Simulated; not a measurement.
# Cl7Tb5, PBE: a self-consistent calculation at fixed positions

Program: an electronic-structure code (development build), plane waves with its own PAW datasets. The cell is a crystal's, with a point defect. It was generated, and needn't be a real material.

## Input

Lengths are in Å, energies in eV and positions fractional. Keys for the starting density, mixing and convergence are left out.

```yaml
crystal:
  lattice:
    - [-0.016577, 3.667208, -0.019285]
    - [9.939723, -1.878558, 0.056566]
    - [-3.51578, 1.89867, -9.29137]
  atoms:
    - { symbol: Cl, position: [0.399576, 0.843829, 0.061491] }
    - { symbol: Cl, position: [0.604478, 0.148055, 0.947001] }
    - { symbol: Cl, position: [0.114386, 0.483863, 0.179901] }
    - { symbol: Cl, position: [0.842016, 0.509195, 0.831368] }
    - { symbol: Tb, position: [0.109327, 0.679883, 0.422233] }
    - { symbol: Tb, position: [0.850958, 0.314746, 0.569826] }
    - { symbol: Tb, position: [0.280902, 0.985314, 0.354471] }
    - { symbol: Tb, position: [0.759288, 0.701117, 0.142138] }
    - { symbol: Tb, position: [0.241454, 0.293589, 0.851768] }
    - { symbol: Cl, position: [0.497418, 0.499591, 0.495702] }
    - { symbol: Cl, position: [0.064355, 0.830762, 0.725139] }
    - { symbol: Cl, position: [0.945231, 0.173261, 0.264458] }
kpoints:
  mp_grid: { grid: [5, 2, 2], shift: [0.5, 0.0, 0.0] }
magnetization:
  spin_polarized: false
scf:
  occupations: { method: fermi_dirac }
  lower_state_search: "off"
hamiltonian:
  pseudopotentials: { kind: paw }
  xc: pbe
basis:
  ecutwfc: 420
```

## Result

- Free energy: -57268.7577 eV per cell, -4772.3965 eV per atom (its zero depends on the PAW datasets)
- Energy extrapolated to zero smearing: -57266.7064 eV per cell
- Valence electrons: 144
- k-points at the start of the run: 12
- Spin: not polarised

Electrons near each atom are the smooth valence density's integral over a sphere (radii in Å: Cl 1.28, Tb 1.40). The spheres may overlap, only waves up to 11 Å⁻¹ are summed, and the values aren't ionic charges.

| Atom | Electrons |
|---|---|
| Cl 1 | 6.29 |
| Cl 2 | 6.21 |
| Cl 3 | 6.29 |
| Cl 4 | 6.27 |
| Tb 5 | 16.93 |
| Tb 6 | 16.90 |
| Tb 7 | 16.87 |
| Tb 8 | 16.98 |
| Tb 9 | 16.87 |
| Cl 10 | 6.27 |
| Cl 11 | 6.14 |
| Cl 12 | 6.20 |

Long-wave Fourier components of the smooth valence density, as its integral over the cell times exp(-iG·r), in electrons:

| h k l | d, Å | Re | Im |
|---|---|---|---|
| 0 1 0 | 9.274 | -12.6 | 1.16 |
| 0 0 1 | 9.265 | -10.8 | -15.1 |
| 0 1 -1 | 8.179 | -30.4 | 11.9 |
| 0 1 1 | 5.625 | 33.3 | -11.7 |
| 0 2 -1 | 4.909 | 15.4 | 9.49 |
| 0 1 -2 | 4.905 | -20.7 | -14.0 |
| 0 2 0 | 4.637 | -24.1 | 1.85 |
| 0 0 2 | 4.632 | 2.86 | 14.6 |
| 0 2 -2 | 4.090 | -15.2 | -16.2 |
| 0 2 1 | 3.656 | -30.1 | -12.9 |
| 0 1 2 | 3.654 | 2.58 | 11.0 |
| 1 -1 1 | 3.588 | 19.6 | 13.7 |
| 1 0 0 | 3.568 | 19.1 | -10.0 |
| 1 0 1 | 3.490 | -16.1 | 6.64 |

This state isn't known to be the ground state.
